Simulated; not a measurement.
# LiB3Pd, a composed functional: a self-consistent calculation at fixed positions

Program: an electronic-structure code (development build), plane waves with its own PAW datasets. The cell is a known structure type with other elements put in, at an estimated volume. It was generated, and needn't be a real material.

## Input

Lengths are in Å, energies in eV and positions fractional. Keys for the starting density, mixing and convergence are left out.

```yaml
crystal:
  lattice:
    - [0.0, 3.535459, 0.0]
    - [3.535459, 0.0, 0.0]
    - [1.76773, 1.76773, -4.49441]
  atoms:
    - { symbol: Li, position: [0.626, 0.626, 0.748] }
    - { symbol: B, position: [0.752, 0.252, 0.496] }
    - { symbol: B, position: [0.252, 0.752, 0.496] }
    - { symbol: Pd, position: [0.0, 0.0, 0.0] }
    - { symbol: B, position: [0.391, 0.391, 0.218] }
kpoints:
  mp_grid: { grid: [3, 3, 3], shift: [0, 0, 0] }
magnetization:
  spin_polarized: false
scf:
  occupations: { method: fermi_dirac }
hamiltonian:
  pseudopotentials: { kind: paw }
  xc:
    exchange: hjs_pbesol
    correlation: pbesol
    exx: { coeff: 0.192, omega: 0.249 }
basis:
  ecutwfc: 420
```

## Result

The hybrid ran on the mesh above. Its free energy and density were then corrected to a 6×6×4 mesh, by adding the change that a PBEsol run showed between the two meshes.

- Free energy: -7579.7301 eV per cell, -1515.9460 eV per atom (its zero depends on the PAW datasets)
- Valence electrons: 30
- k-points at the start of the run: 6
- Spin: not polarised

Electrons near each atom are the smooth valence density's integral over a sphere (radii in Å: Li 1.40, B 1.15, Pd 1.40). The spheres may overlap, only waves up to 11 Å⁻¹ are summed, and the values aren't ionic charges.

| Atom | Electrons |
|---|---|
| Li 1 | 3.72 |
| B 2 | 2.30 |
| B 3 | 2.30 |
| Pd 4 | 17.08 |
| B 5 | 2.38 |

Long-wave Fourier components of the smooth valence density, as its integral over the cell times exp(-iG·r), in electrons:

| h k l | d, Å | Re | Im |
|---|---|---|---|
| 0 0 1 | 4.494 | 11.0 | 0.31 |
| 0 1 0 | 3.290 | 9.94 | 0.51 |
| 1 0 0 | 3.290 | 9.94 | 0.51 |
| 0 1 1 | 3.290 | 9.94 | -0.51 |
| 1 0 1 | 3.290 | 9.94 | -0.51 |
| 1 1 1 | 2.500 | 10.8 | 0.00 |
| 1 -1 0 | 2.500 | 10.8 | 0.00 |
| 0 1 2 | 2.286 | 10.4 | -0.57 |
| 0 1 -1 | 2.286 | 10.4 | 0.57 |
| 1 0 2 | 2.286 | 10.4 | -0.57 |
| 1 0 -1 | 2.286 | 10.4 | 0.57 |
| 0 0 2 | 2.247 | 7.79 | -0.27 |
| 1 1 0 | 2.185 | 9.53 | -1.01 |
| 1 1 2 | 2.185 | 9.53 | 1.02 |

This state isn't known to be the ground state.
